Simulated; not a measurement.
# Li2PdSeO6, a composed functional: a self-consistent calculation at fixed positions

Program: an electronic-structure code (development build), plane waves with its own PAW datasets. The cell is a known structure type with other elements put in, then strained and with its atoms displaced. It was generated, and needn't be a real material.

## Input

Lengths are in Å, energies in eV and positions fractional. Keys for the starting density, mixing and convergence are left out.

```yaml
crystal:
  lattice:
    - [5.068412, -0.002714, -0.000704]
    - [-2.536556, 4.387948, 0.000501]
    - [-2.535618, 1.463707, 4.518818]
  atoms:
    - { symbol: Li, position: [0.298312, 0.728246, 0.872407] }
    - { symbol: Li, position: [0.741666, 0.228437, 0.276549] }
    - { symbol: Pd, position: [0.003291, 0.003983, 0.975932] }
    - { symbol: Se, position: [0.479741, 0.484399, 0.501372] }
    - { symbol: O, position: [0.127131, 0.280695, 0.246504] }
    - { symbol: O, position: [0.723101, 0.640103, 0.206989] }
    - { symbol: O, position: [0.385997, 0.876338, 0.239536] }
    - { symbol: O, position: [0.220239, 0.384785, 0.732334] }
    - { symbol: O, position: [0.611754, 0.118925, 0.716535] }
    - { symbol: O, position: [0.887681, 0.781933, 0.73305] }
kpoints:
  mp_grid: { grid: [4, 4, 4], shift: [0.0, 0.0, 0.5] }
magnetization:
  spin_polarized: false
scf:
  occupations: { method: fermi_dirac }
  lower_state_search: "off"
hamiltonian:
  pseudopotentials: { kind: paw }
  xc: { exchange: r2scan, correlation: pbesol }
basis:
  ecutwfc: 500
```

## Result

- Free energy: -16301.1144 eV per cell, -1630.1114 eV per atom (its zero depends on the PAW datasets)
- Energy extrapolated to zero smearing: -16301.0933 eV per cell
- Valence electrons: 76
- k-points at the start of the run: 32
- Spin: not polarised

Electrons near each atom are the smooth valence density's integral over a sphere (radii in Å: Li 1.40, Pd 1.40, Se 1.40, O 0.95). The spheres may overlap, only waves up to 11 Å⁻¹ are summed, and the values aren't ionic charges.

| Atom | Electrons |
|---|---|
| Li 1 | 3.59 |
| Li 2 | 3.71 |
| Pd 3 | 18.11 |
| Se 4 | 15.71 |
| O 5 | 5.71 |
| O 6 | 5.65 |
| O 7 | 5.70 |
| O 8 | 5.71 |
| O 9 | 5.67 |
| O 10 | 5.70 |

Long-wave Fourier components of the smooth valence density, as its integral over the cell times exp(-iG·r), in electrons:

| h k l | d, Å | Re | Im |
|---|---|---|---|
| 0 0 1 | 4.518 | 2.15 | 1.59 |
| 1 -1 -1 | 4.177 | 0.99 | -2.75 |
| 0 1 0 | 4.173 | 1.85 | -0.83 |
| 1 0 0 | 4.173 | 0.54 | -2.18 |
| 1 -1 0 | 3.685 | 24.3 | 4.34 |
| 1 0 -1 | 3.683 | 23.9 | -3.53 |
| 0 1 1 | 3.683 | 23.6 | 7.00 |
| 1 -1 -2 | 2.683 | 20.0 | -2.31 |
| 0 1 -1 | 2.682 | 18.3 | 1.53 |
| 1 0 1 | 2.682 | 19.4 | 2.84 |
| 2 -1 -1 | 2.534 | 11.4 | -0.39 |
| 1 -2 -1 | 2.534 | 11.9 | -2.15 |
| 1 1 0 | 2.532 | 10.7 | 2.36 |
| 1 -1 1 | 2.307 | 0.56 | 1.46 |

This state isn't known to be the ground state.
